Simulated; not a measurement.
# PtF6O2, PBE: a self-consistent calculation at fixed positions

Program: an electronic-structure code (development build), plane waves with its own PAW datasets. The cell is a known structure type with other elements put in, then strained and with its atoms displaced. It was generated, and needn't be a real material.

## Input

Lengths are in Å, energies in eV and positions fractional. Keys for the starting density, mixing and convergence are left out.

```yaml
crystal:
  lattice:
    - [4.868856, 0.01933, -0.016454]
    - [1.058499, 4.857578, -0.210884]
    - [0.017162, 0.782983, 4.941635]
  atoms:
    - { symbol: Pt, position: [0.00535, 0.006985, 0.995227] }
    - { symbol: F, position: [0.091404, 0.252663, 0.696263] }
    - { symbol: F, position: [0.907147, 0.76159, 0.315691] }
    - { symbol: O, position: [0.554168, 0.569223, 0.548802] }
    - { symbol: O, position: [0.44071, 0.421176, 0.444019] }
    - { symbol: F, position: [0.225614, 0.70466, 0.889603] }
    - { symbol: F, position: [0.782084, 0.308443, 0.107926] }
    - { symbol: F, position: [0.314613, 0.019662, 0.215098] }
    - { symbol: F, position: [0.725224, 0.934619, 0.81385] }
kpoints:
  mp_grid: { grid: [4, 4, 4], shift: [0.0, 0.5, 0.0] }
magnetization:
  spin_polarized: false
scf:
  occupations: { method: fermi_dirac }
  lower_state_search: "off"
hamiltonian:
  pseudopotentials: { kind: paw }
  xc: pbe
basis:
  ecutwfc: 420
```

## Result

- Free energy: -18493.4215 eV per cell, -2054.8246 eV per atom (its zero depends on the PAW datasets)
- Energy extrapolated to zero smearing: -18493.2346 eV per cell
- Valence electrons: 72
- k-points at the start of the run: 32
- Spin: not polarised

Electrons near each atom are the smooth valence density's integral over a sphere (radii in Å: Pt 1.40, F 0.96, O 0.95). The spheres may overlap, only waves up to 11 Å⁻¹ are summed, and the values aren't ionic charges.

| Atom | Electrons |
|---|---|
| Pt 1 | 18.45 |
| F 2 | 6.64 |
| F 3 | 6.60 |
| O 4 | 5.88 |
| O 5 | 5.88 |
| F 6 | 6.76 |
| F 7 | 6.74 |
| F 8 | 6.69 |
| F 9 | 6.78 |

Long-wave Fourier components of the smooth valence density, as its integral over the cell times exp(-iG·r), in electrons:

| h k l | d, Å | Re | Im |
|---|---|---|---|
| 0 0 1 | 4.971 | 13.6 | 0.05 |
| 0 1 0 | 4.826 | 13.5 | 1.04 |
| 1 0 0 | 4.752 | 13.9 | -0.20 |
| 1 1 0 | 3.829 | 16.7 | -1.23 |
| 0 1 1 | 3.679 | 19.9 | -0.40 |
| 1 0 -1 | 3.477 | 15.2 | -1.36 |
| 1 0 1 | 3.394 | 18.1 | 2.47 |
| 0 1 -1 | 3.280 | 19.1 | 0.57 |
| 1 1 1 | 3.143 | 11.8 | -1.05 |
| 1 -1 0 | 3.068 | 14.2 | 0.13 |
| 1 1 -1 | 2.934 | 14.0 | -1.29 |
| 1 -1 -1 | 2.720 | 10.9 | -1.21 |
| 1 -1 1 | 2.514 | -24.7 | 3.25 |
| 0 0 2 | 2.485 | 1.46 | 2.75 |

This state isn't known to be the ground state.
